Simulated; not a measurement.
# GeTe2Zr2, PBEsol: a self-consistent calculation at fixed positions

Program: an electronic-structure code (development build), plane waves with its own PAW datasets. The cell is a crystal's, with a point defect. It was generated, and needn't be a real material.

## Input

Lengths are in Å, energies in eV and positions fractional. Keys for the starting density, mixing and convergence are left out.

```yaml
crystal:
  lattice:
    - [3.873021, -0.011341, -0.025672]
    - [-0.011341, 3.87168, 0.016097]
    - [-0.057101, 0.035804, 8.61574]
  atoms:
    - { symbol: Ge, position: [0.487133, 0.434185, 0.990614] }
    - { symbol: Te, position: [0.016554, 0.555833, 0.617867] }
    - { symbol: Te, position: [0.603029, 0.023938, 0.328917] }
    - { symbol: Zr, position: [0.036201, 0.466679, 0.265307] }
    - { symbol: Zr, position: [0.421937, 0.079198, 0.754828] }
kpoints:
  mp_grid: { grid: [5, 5, 2], shift: [0.0, 0.5, 0.0] }
magnetization:
  spin_polarized: false
scf:
  occupations: { method: fermi_dirac }
  lower_state_search: "off"
hamiltonian:
  pseudopotentials: { kind: paw }
  xc: pbesol
basis:
  ecutwfc: 420
```

## Result

- Free energy: -26314.5352 eV per cell, -5262.9070 eV per atom (its zero depends on the PAW datasets)
- Energy extrapolated to zero smearing: -26314.4752 eV per cell
- Valence electrons: 70
- k-points at the start of the run: 26
- Spin: not polarised

Electrons near each atom are the smooth valence density's integral over a sphere (radii in Å: Ge 1.40, Te 1.40, Zr 1.40). The spheres may overlap, only waves up to 11 Å⁻¹ are summed, and the values aren't ionic charges.

| Atom | Electrons |
|---|---|
| Ge 1 | 12.87 |
| Te 2 | 14.28 |
| Te 3 | 14.42 |
| Zr 4 | 10.21 |
| Zr 5 | 10.10 |

Long-wave Fourier components of the smooth valence density, as its integral over the cell times exp(-iG·r), in electrons:

| h k l | d, Å | Re | Im |
|---|---|---|---|
| 0 0 1 | 8.615 | -5.40 | -2.20 |
| 0 0 2 | 4.308 | -10.2 | 1.52 |
| 1 0 0 | 3.873 | -8.02 | -0.50 |
| 0 1 0 | 3.872 | -10.3 | -7.49 |
| 1 0 -1 | 3.550 | -23.5 | -4.12 |
| 0 1 1 | 3.542 | -8.12 | -9.94 |
| 0 1 -1 | 3.521 | -4.61 | -2.38 |
| 1 0 1 | 3.515 | -6.86 | -1.94 |
| 1 0 -2 | 2.899 | 0.24 | 15.6 |
| 0 1 2 | 2.891 | -8.46 | 15.3 |
| 0 0 3 | 2.872 | 25.0 | 9.46 |
| 0 1 -2 | 2.868 | -18.7 | -13.0 |
| 1 0 2 | 2.861 | -10.0 | -15.3 |
| 1 -1 0 | 2.746 | -15.0 | -3.18 |

This state isn't known to be the ground state.
